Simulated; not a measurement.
# F6MnK2Na, r2SCAN: a self-consistent calculation at fixed positions

Program: an electronic-structure code (development build), plane waves with its own PAW datasets. The cell is a known structure type with other elements put in, at an estimated volume. It was generated, and needn't be a real material.

## Input

Lengths are in Å, energies in eV and positions fractional. Keys for the starting density, mixing and convergence are left out.

```yaml
crystal:
  lattice:
    - [0.0, 5.840598, 0.0]
    - [5.840598, 0.0, 0.0]
    - [2.920299, 2.920299, -4.275535]
  atoms:
    - { symbol: F, position: [0.231, 0.231, 0.538] }
    - { symbol: F, position: [0.769, 0.769, 0.462] }
    - { symbol: Mn, position: [0.0, 0.0, 0.0] }
    - { symbol: K, position: [0.75, 0.25, 0.5] }
    - { symbol: K, position: [0.25, 0.75, 0.5] }
    - { symbol: F, position: [0.221, 0.221, 0.0] }
    - { symbol: F, position: [0.221, 0.779, 0.0] }
    - { symbol: F, position: [0.779, 0.779, 0.0] }
    - { symbol: F, position: [0.779, 0.221, 0.0] }
    - { symbol: Na, position: [0.5, 0.5, 0.0] }
kpoints:
  mp_grid: { grid: [4, 4, 4], shift: [0.0, 0.0, 0.5] }
magnetization:
  spin_polarized: false
scf:
  occupations: { method: fermi_dirac }
  lower_state_search: "off"
hamiltonian:
  pseudopotentials: { kind: paw }
  xc: r2scan
basis:
  ecutwfc: 500
```

## Result

- Free energy: -13346.5120 eV per cell, -1334.6512 eV per atom (its zero depends on the PAW datasets)
- Energy extrapolated to zero smearing: -13346.3305 eV per cell
- Valence electrons: 84
- k-points at the start of the run: 11
- Spin: not polarised

Electrons near each atom are the smooth valence density's integral over a sphere (radii in Å: F 0.96, Mn 1.40, K 1.40, Na 1.40). The spheres may overlap, only waves up to 11 Å⁻¹ are summed, and the values aren't ionic charges.

| Atom | Electrons |
|---|---|
| F 1 | 6.73 |
| F 2 | 6.73 |
| Mn 3 | 15.97 |
| K 4 | 7.80 |
| K 5 | 7.80 |
| F 6 | 6.77 |
| F 7 | 6.77 |
| F 8 | 6.77 |
| F 9 | 6.77 |
| Na 10 | 8.38 |

Long-wave Fourier components of the smooth valence density, as its integral over the cell times exp(-iG·r), in electrons:

| h k l | d, Å | Re | Im |
|---|---|---|---|
| 0 1 0 | 4.823 | 11.0 | 0.00 |
| 0 1 1 | 4.823 | 11.0 | 0.00 |
| 1 0 0 | 4.823 | 11.0 | 0.00 |
| 1 0 1 | 4.823 | 11.0 | 0.00 |
| 0 0 1 | 4.276 | 19.5 | 0.00 |
| 1 1 1 | 4.130 | 20.0 | 0.00 |
| 1 -1 0 | 4.130 | 20.0 | 0.00 |
| 1 1 0 | 2.970 | 16.8 | 0.00 |
| 1 1 2 | 2.970 | 16.8 | 0.00 |
| 1 -1 1 | 2.970 | 16.8 | 0.00 |
| 1 -1 -1 | 2.970 | 16.8 | 0.00 |
| 0 2 1 | 2.920 | 17.0 | 0.00 |
| 2 0 1 | 2.920 | 17.0 | 0.00 |
| 0 1 2 | 2.562 | 3.13 | 0.00 |

This state isn't known to be the ground state.
